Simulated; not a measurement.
# Pt8Na4, PBE: a self-consistent calculation at fixed positions

Program: an electronic-structure code (development build), plane waves with its own PAW datasets. The cell is strained, with displaced atoms. It was generated, and needn't be a real material.

## Input

Lengths are in Å, energies in eV and positions fractional. Keys for the starting density, mixing and convergence are left out.

```yaml
crystal:
  lattice:
    - [-3.83378, 7.530925, 3.668026]
    - [3.740642, -0.070274, 3.715435]
    - [3.819578, 3.832967, -0.14921]
  atoms:
    - { symbol: Pt, position: [0.274662, 0.771515, 0.487133] }
    - { symbol: Pt, position: [0.74003, 0.252443, 0.501637] }
    - { symbol: Pt, position: [0.979511, 0.499767, 0.500217] }
    - { symbol: Pt, position: [0.512668, 0.023683, 0.492434] }
    - { symbol: Pt, position: [0.245561, 0.722584, 0.006919] }
    - { symbol: Pt, position: [0.740129, 0.229665, 0.007072] }
    - { symbol: Pt, position: [0.254466, 0.245867, 0.5117] }
    - { symbol: Pt, position: [0.729062, 0.724687, 0.515314] }
    - { symbol: Na, position: [0.040858, 0.191558, 0.094643] }
    - { symbol: Na, position: [0.540488, 0.684672, 0.142782] }
    - { symbol: Na, position: [0.422761, 0.276002, 0.910238] }
    - { symbol: Na, position: [0.899487, 0.865026, 0.870534] }
kpoints:
  mp_grid: { grid: [2, 4, 4], shift: [0.5, 0.0, 0.0] }
magnetization:
  spin_polarized: false
scf:
  occupations: { method: fermi_dirac }
  lower_state_search: "off"
hamiltonian:
  pseudopotentials: { kind: paw }
  xc: pbe
basis:
  ecutwfc: 420
```

## Result

- Free energy: -106132.4647 eV per cell, -8844.3721 eV per atom (its zero depends on the PAW datasets)
- Energy extrapolated to zero smearing: -106132.3500 eV per cell
- Valence electrons: 180
- k-points at the start of the run: 16
- Spin: not polarised

Electrons near each atom are the smooth valence density's integral over a sphere (radii in Å: Pt 1.40, Na 1.40). The spheres may overlap, only waves up to 11 Å⁻¹ are summed, and the values aren't ionic charges.

| Atom | Electrons |
|---|---|
| Pt 1 | 17.04 |
| Pt 2 | 17.24 |
| Pt 3 | 16.99 |
| Pt 4 | 17.24 |
| Pt 5 | 16.92 |
| Pt 6 | 17.06 |
| Pt 7 | 16.98 |
| Pt 8 | 17.10 |
| Na 9 | 8.34 |
| Na 10 | 8.43 |
| Na 11 | 8.41 |
| Na 12 | 8.42 |

Long-wave Fourier components of the smooth valence density, as its integral over the cell times exp(-iG·r), in electrons:

| h k l | d, Å | Re | Im |
|---|---|---|---|
| 1 0 0 | 8.710 | -7.67 | 4.54 |
| 1 0 1 | 4.676 | 2.46 | -0.16 |
| 0 1 0 | 4.571 | 2.52 | -4.50 |
| 0 1 1 | 4.533 | 4.79 | 1.26 |
| 0 0 1 | 4.514 | -33.9 | -1.11 |
| 1 -1 0 | 4.391 | -34.7 | 2.72 |
| 2 0 0 | 4.355 | -35.4 | 4.62 |
| 1 1 1 | 4.283 | 35.4 | 5.66 |
| 2 0 1 | 3.814 | 0.97 | -4.10 |
| 1 -1 -1 | 3.802 | 2.70 | 3.10 |
| 1 1 0 | 3.774 | 0.25 | -0.79 |
| 1 0 -1 | 3.563 | 6.52 | -5.88 |
| 2 -1 0 | 3.487 | 3.16 | 2.64 |
| 2 1 1 | 3.396 | 1.35 | 3.58 |

This state isn't known to be the ground state.
